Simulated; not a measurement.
# NaCrS2, a composed functional: a self-consistent calculation at fixed positions

Program: an electronic-structure code (development build), plane waves with its own PAW datasets. The cell is strained, with displaced atoms. It was generated, and needn't be a real material.

## Input

Lengths are in Å, energies in eV and positions fractional. Keys for the starting density, mixing and convergence are left out.

```yaml
crystal:
  lattice:
    - [1.905466, 3.136755, -0.006204]
    - [-1.773943, 3.06082, -0.002208]
    - [-0.051147, -2.074733, 6.58117]
  atoms:
    - { symbol: Na, position: [0.501488, 0.501441, 0.482621] }
    - { symbol: Cr, position: [0.035252, 0.055906, 0.037064], spin: 3.0 }
    - { symbol: S, position: [0.187705, 0.316575, 0.780525] }
    - { symbol: S, position: [0.691507, 0.742989, 0.202668] }
kpoints:
  mp_grid: { grid: [6, 6, 3], shift: [0, 0, 0] }
magnetization:
  spin_polarized: true
scf:
  occupations: { method: fermi_dirac }
hamiltonian:
  pseudopotentials: { kind: paw }
  xc: { preset: r2scan0, exx: 0.235 }
basis:
  ecutwfc: 500
```

## Result

- Free energy: -6685.0242 eV per cell, -1671.2561 eV per atom (its zero depends on the PAW datasets)
- Energy extrapolated to zero smearing: -6685.0242 eV per cell
- Valence electrons: 35
- k-points at the start of the run: 56
- Spin: collinear
- Total spin moment of the cell: about 3.0 μB

Electrons near each atom are the smooth valence density's integral over a sphere (radii in Å: Na 1.40, Cr 1.40, S 1.32). The spheres may overlap, only waves up to 11 Å⁻¹ are summed, and the values aren't ionic charges. The spin moments are the program's own, from other spheres that don't overlap.

| Atom | Electrons | Spin moment, μB |
|---|---|---|
| Na 1 | 8.33 | 0.00 |
| Cr 2 | 13.18 | 2.81 |
| S 3 | 5.30 | -0.15 |
| S 4 | 5.59 | -0.06 |

Long-wave Fourier components of the smooth valence density, as the integral over the cell of the density times exp(-iG·r), in electrons:

| h k l | d, Å | Re | Im |
|---|---|---|---|
| 0 0 1 | 6.578 | 6.56 | -3.56 |
| 0 0 2 | 3.289 | 10.0 | -3.47 |
| 1 0 0 | 3.178 | 2.59 | -1.95 |
| 0 1 0 | 3.068 | 0.86 | -2.89 |
| 1 0 -1 | 3.065 | 11.0 | -2.47 |
| 1 1 -1 | 3.061 | 2.04 | -2.32 |
| 0 1 -1 | 2.962 | 10.6 | -0.62 |
| 1 1 0 | 2.952 | 9.33 | -6.14 |
| 1 0 1 | 2.693 | 17.9 | -1.47 |
| 0 1 1 | 2.629 | 16.9 | -4.52 |
| 1 1 -2 | 2.626 | 18.4 | -2.05 |
| 1 0 -2 | 2.500 | 0.29 | 2.81 |
| 0 1 -2 | 2.440 | 1.21 | 2.51 |
| 1 1 1 | 2.433 | -2.02 | -6.70 |

This state isn't known to be the ground state. A hybrid can settle in a wrong state on a partly filled d or f shell, so these values are doubtful.
